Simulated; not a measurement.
# H2CrF4Mn2, r2SCAN: a self-consistent calculation at fixed positions

Program: an electronic-structure code (development build), plane waves with its own PAW datasets. The cell is a stack of two films. It was generated, and needn't be a real material.

## Input

Lengths are in Å, energies in eV and positions fractional. Keys for the starting density, mixing and convergence are left out.

```yaml
crystal:
  lattice:
    - [4.480356, -0.010909, -0.003359]
    - [-0.007556, 3.05893, 0.017723]
    - [-0.006082, 0.046323, 8.040258]
  atoms:
    - { symbol: H, position: [0.555296, 0.662312, 0.093531] }
    - { symbol: H, position: [0.001491, 0.653503, 0.051009] }
    - { symbol: Cr, position: [0.201286, 0.193943, 0.051664] }
    - { symbol: F, position: [0.046338, 0.083855, 0.472751] }
    - { symbol: F, position: [0.544279, 0.579386, 0.409419] }
    - { symbol: F, position: [0.45082, 0.068532, 0.800156] }
    - { symbol: F, position: [0.905054, 0.531111, 0.881584] }
    - { symbol: Mn, position: [0.73781, 0.088197, 0.282141] }
    - { symbol: Mn, position: [0.241034, 0.575831, 0.660966] }
kpoints:
  mp_grid: { grid: [4, 6, 3], shift: [0.0, 0.5, 0.0] }
magnetization:
  spin_polarized: false
scf:
  occupations: { method: fermi_dirac }
  lower_state_search: "off"
hamiltonian:
  pseudopotentials: { kind: paw }
  xc: r2scan
basis:
  ecutwfc: 500
```

## Result

- Free energy: -14452.7337 eV per cell, -1605.8593 eV per atom (its zero depends on the PAW datasets)
- Energy extrapolated to zero smearing: -14452.5240 eV per cell
- Valence electrons: 74
- k-points at the start of the run: 36
- Spin: not polarised

Electrons near each atom are the smooth valence density's integral over a sphere (radii in Å: H 0.66, Cr 1.40, F 0.96, Mn 1.40). The spheres may overlap, only waves up to 11 Å⁻¹ are summed, and the values aren't ionic charges.

| Atom | Electrons |
|---|---|
| H 1 | 0.56 |
| H 2 | 0.66 |
| Cr 3 | 13.00 |
| F 4 | 6.69 |
| F 5 | 6.71 |
| F 6 | 6.68 |
| F 7 | 6.67 |
| Mn 8 | 14.18 |
| Mn 9 | 13.86 |

Long-wave Fourier components of the smooth valence density, as its integral over the cell times exp(-iG·r), in electrons:

| h k l | d, Å | Re | Im |
|---|---|---|---|
| 0 0 1 | 8.040 | -1.53 | -0.66 |
| 1 0 0 | 4.480 | 2.42 | -8.90 |
| 0 0 2 | 4.020 | -2.76 | 3.43 |
| 1 0 -1 | 3.916 | -14.1 | -3.86 |
| 1 0 1 | 3.911 | 22.2 | -2.69 |
| 0 1 0 | 3.059 | 1.67 | -9.76 |
| 1 0 -2 | 2.994 | 31.6 | -7.17 |
| 1 0 2 | 2.990 | -11.1 | -15.0 |
| 0 1 1 | 2.870 | -6.56 | -21.7 |
| 0 1 -1 | 2.848 | 11.3 | 5.89 |
| 0 0 3 | 2.680 | 8.82 | -6.01 |
| 1 -1 0 | 2.532 | 0.60 | 10.5 |
| 1 1 0 | 2.520 | -1.10 | 3.22 |
| 0 1 2 | 2.448 | -2.77 | 1.94 |

This state isn't known to be the ground state.
